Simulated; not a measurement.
# F6KYCs2, PBE: a self-consistent calculation at fixed positions

Program: an electronic-structure code (development build), plane waves with its own PAW datasets. The cell is strained, with displaced atoms. It was generated, and needn't be a real material.

## Input

Lengths are in Å, energies in eV and positions fractional. Keys for the starting density, mixing and convergence are left out.

```yaml
crystal:
  lattice:
    - [0.016499, 4.632899, 4.657546]
    - [4.695522, -0.027416, 4.701461]
    - [4.683376, 4.664668, -0.01527]
  atoms:
    - { symbol: F, position: [0.7509, 0.227681, 0.232243] }
    - { symbol: F, position: [0.216638, 0.78091, 0.226346] }
    - { symbol: F, position: [0.220683, 0.759327, 0.790554] }
    - { symbol: F, position: [0.776962, 0.236448, 0.782068] }
    - { symbol: F, position: [0.196682, 0.254746, 0.754104] }
    - { symbol: F, position: [0.754127, 0.769448, 0.239155] }
    - { symbol: K, position: [0.498448, 0.507006, 0.494732] }
    - { symbol: "Y", position: [0.018847, 0.999161, 0.982199] }
    - { symbol: Cs, position: [0.236754, 0.276056, 0.241937] }
    - { symbol: Cs, position: [0.776849, 0.748677, 0.726438] }
kpoints:
  mp_grid: { grid: [4, 4, 4], shift: [0.5, 0.0, 0.0] }
magnetization:
  spin_polarized: false
scf:
  occupations: { method: fermi_dirac }
  lower_state_search: "off"
hamiltonian:
  pseudopotentials: { kind: paw }
  xc: pbe
basis:
  ecutwfc: 420
```

## Result

- Free energy: -21594.3290 eV per cell, -2159.4329 eV per atom (its zero depends on the PAW datasets)
- Energy extrapolated to zero smearing: -21594.3290 eV per cell
- Valence electrons: 80
- k-points at the start of the run: 32
- Spin: not polarised

Electrons near each atom are the smooth valence density's integral over a sphere (radii in Å: F 0.96, K 1.40, Y 1.40, Cs 1.40). The spheres may overlap, only waves up to 11 Å⁻¹ are summed, and the values aren't ionic charges.

| Atom | Electrons |
|---|---|
| F 1 | 6.70 |
| F 2 | 6.74 |
| F 3 | 6.75 |
| F 4 | 6.73 |
| F 5 | 6.74 |
| F 6 | 6.70 |
| K 7 | 7.91 |
| Y 8 | 9.37 |
| Cs 9 | 6.69 |
| Cs 10 | 6.69 |

Long-wave Fourier components of the smooth valence density, as its integral over the cell times exp(-iG·r), in electrons:

| h k l | d, Å | Re | Im |
|---|---|---|---|
| 0 1 0 | 5.433 | 3.71 | 0.33 |
| 0 0 1 | 5.414 | 5.69 | 0.30 |
| 1 1 1 | 5.390 | 8.90 | 0.21 |
| 1 0 0 | 5.365 | 8.55 | -0.44 |
| 1 1 0 | 4.687 | 16.7 | 0.50 |
| 0 1 1 | 4.681 | 16.9 | -0.82 |
| 1 0 1 | 4.662 | 17.0 | 2.20 |
| 0 1 -1 | 3.326 | 7.37 | 0.45 |
| 1 2 1 | 3.322 | 7.60 | -3.67 |
| 1 1 2 | 3.305 | 8.39 | 3.86 |
| 1 0 -1 | 3.302 | 7.52 | -5.22 |
| 1 -1 0 | 3.302 | 7.13 | 1.10 |
| 2 1 1 | 3.285 | 8.61 | -1.69 |
| 1 2 0 | 2.839 | -0.46 | -0.12 |

This state isn't known to be the ground state.
